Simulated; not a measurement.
# P2Cu2Hf2, PBE: a self-consistent calculation at fixed positions

Program: an electronic-structure code (development build), plane waves with its own PAW datasets. The cell is strained, with displaced atoms. It was generated, and needn't be a real material.

## Input

Lengths are in Å, energies in eV and positions fractional. Keys for the starting density, mixing and convergence are left out.

```yaml
crystal:
  lattice:
    - [5.575268, 3.292699, 0.029186]
    - [-1.861193, 3.297497, 0.097748]
    - [1.801452, 3.446021, 6.27009]
  atoms:
    - { symbol: P, position: [0.017778, 0.409986, 0.227353] }
    - { symbol: P, position: [0.566318, 0.918871, 0.212327] }
    - { symbol: Cu, position: [0.331859, 0.763045, 0.655321] }
    - { symbol: Cu, position: [0.866939, 0.133565, 0.608226] }
    - { symbol: Hf, position: [0.057011, 0.970141, 0.945103] }
    - { symbol: Hf, position: [0.549015, 0.47244, 0.987485] }
kpoints:
  mp_grid: { grid: [3, 5, 3], shift: [0.5, 0.0, 0.0] }
magnetization:
  spin_polarized: false
scf:
  occupations: { method: fermi_dirac }
  lower_state_search: "off"
hamiltonian:
  pseudopotentials: { kind: paw }
  xc: pbe
basis:
  ecutwfc: 420
```

## Result

- Free energy: -46202.2940 eV per cell, -7700.3823 eV per atom (its zero depends on the PAW datasets)
- Energy extrapolated to zero smearing: -46202.2512 eV per cell
- Valence electrons: 100
- k-points at the start of the run: 23
- Spin: not polarised

Electrons near each atom are the smooth valence density's integral over a sphere (radii in Å: P 1.39, Cu 1.40, Hf 1.40). The spheres may overlap, only waves up to 11 Å⁻¹ are summed, and the values aren't ionic charges.

| Atom | Electrons |
|---|---|
| P 1 | 4.47 |
| P 2 | 4.63 |
| Cu 3 | 18.28 |
| Cu 4 | 18.19 |
| Hf 5 | 23.89 |
| Hf 6 | 23.87 |

Long-wave Fourier components of the smooth valence density, as its integral over the cell times exp(-iG·r), in electrons:

| h k l | d, Å | Re | Im |
|---|---|---|---|
| 0 0 1 | 6.200 | 22.8 | 27.5 |
| 1 0 1 | 5.758 | 1.55 | 3.53 |
| 1 0 0 | 5.720 | 3.09 | -2.20 |
| 0 1 1 | 3.670 | -16.5 | 13.2 |
| 0 1 0 | 3.567 | 11.8 | 4.20 |
| 1 0 2 | 3.497 | 3.02 | 13.1 |
| 1 0 -1 | 3.471 | -11.7 | -6.34 |
| 1 1 1 | 3.293 | 22.7 | 30.7 |
| 1 -1 0 | 3.239 | 13.3 | 6.31 |
| 2 0 1 | 3.237 | 16.6 | -46.0 |
| 0 0 2 | 3.100 | 25.0 | -15.7 |
| 1 1 2 | 2.969 | 25.8 | -11.1 |
| 1 -1 -1 | 2.918 | 44.7 | -26.6 |
| 2 0 2 | 2.879 | 56.4 | -1.15 |

This state isn't known to be the ground state.
